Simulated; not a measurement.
# Te2Rb4Se6, a composed functional: a self-consistent calculation at fixed positions

Program: an electronic-structure code (development build), plane waves with its own PAW datasets. The cell is a known structure type with other elements put in, at an estimated volume. It was generated, and needn't be a real material.

## Input

Lengths are in Å, energies in eV and positions fractional. Keys for the starting density, mixing and convergence are left out.

```yaml
crystal:
  lattice:
    - [0.0, 7.115022, 0.0]
    - [6.170745, -3.557511, 0.0]
    - [0.0, 0.0, -8.224]
  atoms:
    - { symbol: Te, position: [0.34, 0.68, 0.648] }
    - { symbol: Te, position: [0.66, 0.32, 0.352] }
    - { symbol: Rb, position: [0.666, 0.332, 0.875] }
    - { symbol: Rb, position: [0.334, 0.668, 0.125] }
    - { symbol: Se, position: [0.766, 0.532, 0.546] }
    - { symbol: Se, position: [0.234, 0.468, 0.454] }
    - { symbol: Rb, position: [0.0, 0.0, 0.5] }
    - { symbol: Rb, position: [0.0, 0.0, 0.0] }
    - { symbol: Se, position: [0.19, 0.81, 0.781] }
    - { symbol: Se, position: [0.38, 0.19, 0.219] }
    - { symbol: Se, position: [0.81, 0.19, 0.219] }
    - { symbol: Se, position: [0.62, 0.81, 0.781] }
kpoints:
  mp_grid: { grid: [3, 3, 3], shift: [0.0, 0.0, 0.0] }
magnetization:
  spin_polarized: false
scf:
  occupations: { method: fermi_dirac }
  lower_state_search: "off"
hamiltonian:
  pseudopotentials: { kind: paw }
  xc:
    exchange: { pbe: { weight: 1.0, kappa: 0.863, mu: 0.1313 } }
    correlation: pbesol
basis:
  ecutwfc: 420
```

## Result

- Free energy: -59268.3670 eV per cell, -4939.0306 eV per atom (its zero depends on the PAW datasets)
- Energy extrapolated to zero smearing: -59268.3122 eV per cell
- Valence electrons: 164
- k-points at the start of the run: 10
- Spin: not polarised

Electrons near each atom are the smooth valence density's integral over a sphere (radii in Å: Te 1.40, Rb 1.40, Se 1.40). The spheres may overlap, only waves up to 11 Å⁻¹ are summed, and the values aren't ionic charges.

| Atom | Electrons |
|---|---|
| Te 1 | 15.54 |
| Te 2 | 15.54 |
| Rb 3 | 7.50 |
| Rb 4 | 7.50 |
| Se 5 | 15.59 |
| Se 6 | 15.59 |
| Rb 7 | 7.55 |
| Rb 8 | 7.55 |
| Se 9 | 15.66 |
| Se 10 | 15.66 |
| Se 11 | 15.66 |
| Se 12 | 15.66 |

Long-wave Fourier components of the smooth valence density, as its integral over the cell times exp(-iG·r), in electrons:

| h k l | d, Å | Re | Im |
|---|---|---|---|
| 0 0 1 | 8.224 | -23.7 | 0.00 |
| 0 1 0 | 6.171 | -11.4 | 0.00 |
| 1 0 0 | 6.164 | -15.2 | 0.00 |
| 1 -1 0 | 6.164 | -15.2 | 0.00 |
| 0 1 1 | 4.936 | -30.6 | 0.00 |
| 0 1 -1 | 4.936 | 93.9 | 0.00 |
| 1 0 1 | 4.932 | 6.78 | 0.00 |
| 1 0 -1 | 4.932 | -9.17 | 0.00 |
| 1 -1 1 | 4.932 | -9.17 | 0.00 |
| 1 -1 -1 | 4.932 | 6.78 | 0.00 |
| 0 0 2 | 4.112 | -21.2 | 0.00 |
| 1 1 0 | 3.561 | 36.4 | 0.00 |
| 1 -2 0 | 3.561 | 36.4 | 0.00 |
| 2 -1 0 | 3.558 | 21.8 | 0.00 |

This state isn't known to be the ground state.
